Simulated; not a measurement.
# Bi2Mg2Ba, r2SCAN: a self-consistent calculation at fixed positions

Program: an electronic-structure code (development build), plane waves with its own PAW datasets. The cell is strained, with displaced atoms. It was generated, and needn't be a real material.

## Input

Lengths are in Å, energies in eV and positions fractional. Keys for the starting density, mixing and convergence are left out.

```yaml
crystal:
  lattice:
    - [2.411128, 4.268806, -0.009869]
    - [-2.512252, 4.32719, 0.019807]
    - [-0.050193, 0.009704, 8.39053]
  atoms:
    - { symbol: Bi, position: [0.317439, 0.343687, 0.268413] }
    - { symbol: Bi, position: [0.668042, 0.651485, 0.734353] }
    - { symbol: Mg, position: [0.319032, 0.339927, 0.624249] }
    - { symbol: Mg, position: [0.68669, 0.66838, 0.351868] }
    - { symbol: Ba, position: [0.985443, 0.964127, 0.998682] }
kpoints:
  mp_grid: { grid: [4, 4, 2], shift: [0.0, 0.5, 0.5] }
magnetization:
  spin_polarized: false
scf:
  occupations: { method: fermi_dirac }
  lower_state_search: "off"
hamiltonian:
  pseudopotentials: { kind: paw }
  xc: r2scan
basis:
  ecutwfc: 500
```

## Result

- Free energy: -34643.1700 eV per cell, -6928.6340 eV per atom (its zero depends on the PAW datasets)
- Energy extrapolated to zero smearing: -34643.1699 eV per cell
- Valence electrons: 60
- k-points at the start of the run: 16
- Spin: not polarised

Electrons near each atom are the smooth valence density's integral over a sphere (radii in Å: Bi 1.40, Mg 1.40, Ba 1.40). The spheres may overlap, only waves up to 11 Å⁻¹ are summed, and the values aren't ionic charges.

| Atom | Electrons |
|---|---|
| Bi 1 | 13.06 |
| Bi 2 | 13.01 |
| Mg 3 | 8.77 |
| Mg 4 | 8.79 |
| Ba 5 | 7.34 |

Long-wave Fourier components of the smooth valence density, as the integral over the cell of the density times exp(-iG·r), in electrons:

| h k l | d, Å | Re | Im |
|---|---|---|---|
| 0 0 1 | 8.390 | -6.77 | -0.79 |
| 0 1 0 | 4.315 | -15.2 | 1.27 |
| 1 1 0 | 4.297 | -14.4 | 1.51 |
| 1 0 0 | 4.228 | -10.7 | 0.16 |
| 0 0 2 | 4.195 | -17.7 | 0.10 |
| 0 1 1 | 3.856 | 4.83 | 1.81 |
| 1 1 1 | 3.828 | 19.4 | 2.41 |
| 1 1 -1 | 3.821 | 3.54 | -1.49 |
| 0 1 -1 | 3.820 | 17.5 | 1.95 |
| 1 0 -1 | 3.790 | 16.8 | 2.03 |
| 1 0 1 | 3.762 | 2.90 | 0.71 |
| 0 1 2 | 3.026 | 4.10 | -0.55 |
| 1 1 2 | 3.005 | 20.2 | 2.58 |
| 1 1 -2 | 2.999 | 3.50 | 3.80 |

This state isn't known to be the ground state.
